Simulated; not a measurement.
# Tl2Hg2, a composed functional: a self-consistent calculation at fixed positions

Program: an electronic-structure code (development build), plane waves with its own PAW datasets. The cell is a known structure type with other elements put in, at an estimated volume, with no exact symmetry. It was generated, and needn't be a real material.

## Input

Lengths are in Å, energies in eV and positions fractional. Keys for the starting density, mixing and convergence are left out.

```yaml
crystal:
  lattice:
    - [7.51557453, -0.08696462, -0.10568308]
    - [-0.0434818, 3.79893737, -0.00406641]
    - [-0.05284205, -0.00406641, 3.80465386]
  atoms:
    - { symbol: Tl, position: [0.258817, 0.454802, 0.438377] }
    - { symbol: Tl, position: [0.758178, 0.515537, 0.431488] }
    - { symbol: Hg, position: [0.004957, 0.978498, 0.023399] }
    - { symbol: Hg, position: [0.495648, 0.992681, 0.942432] }
kpoints:
  mp_grid: { grid: [3, 5, 5], shift: [0.5, 0.0, 0.5] }
magnetization:
  spin_polarized: false
scf:
  occupations: { method: gaussian, width: 0.0355 }
  lower_state_search: "off"
hamiltonian:
  pseudopotentials: { kind: paw }
  xc: { exchange: r2scan, correlation: pbe }
basis:
  ecutwfc: 500
```

## Result

- Free energy: -50565.3648 eV per cell, -12641.3412 eV per atom (its zero depends on the PAW datasets)
- Energy extrapolated to zero smearing: -50565.3643 eV per cell
- Valence electrons: 66
- k-points at the start of the run: 38
- Spin: not polarised

Electrons near each atom are the smooth valence density's integral over a sphere (radii in Å: Tl 1.40, Hg 1.40). The spheres may overlap, only waves up to 11 Å⁻¹ are summed, and the values aren't ionic charges.

| Atom | Electrons |
|---|---|
| Tl 1 | 11.24 |
| Tl 2 | 11.22 |
| Hg 3 | 18.57 |
| Hg 4 | 18.55 |

Long-wave Fourier components of the smooth valence density, as its integral over the cell times exp(-iG·r), in electrons:

| h k l | d, Å | Re | Im |
|---|---|---|---|
| 1 0 0 | 7.512 | -0.06 | -1.08 |
| 0 0 1 | 3.804 | 12.7 | -3.71 |
| 0 1 0 | 3.798 | 12.6 | 1.10 |
| 2 0 0 | 3.756 | 12.4 | 1.70 |
| 1 0 -1 | 3.432 | 0.39 | 6.29 |
| 1 -1 0 | 3.421 | 2.78 | -2.46 |
| 1 1 0 | 3.358 | -2.94 | 0.31 |
| 1 0 1 | 3.356 | 1.14 | -7.47 |
| 2 0 -1 | 2.711 | 33.0 | -8.53 |
| 2 -1 0 | 2.702 | 34.3 | -4.52 |
| 0 1 -1 | 2.691 | 33.0 | -4.05 |
| 0 1 1 | 2.684 | 32.2 | 10.1 |
| 2 1 0 | 2.640 | 33.9 | 1.77 |
| 2 0 1 | 2.636 | 32.3 | 5.70 |

This state isn't known to be the ground state.
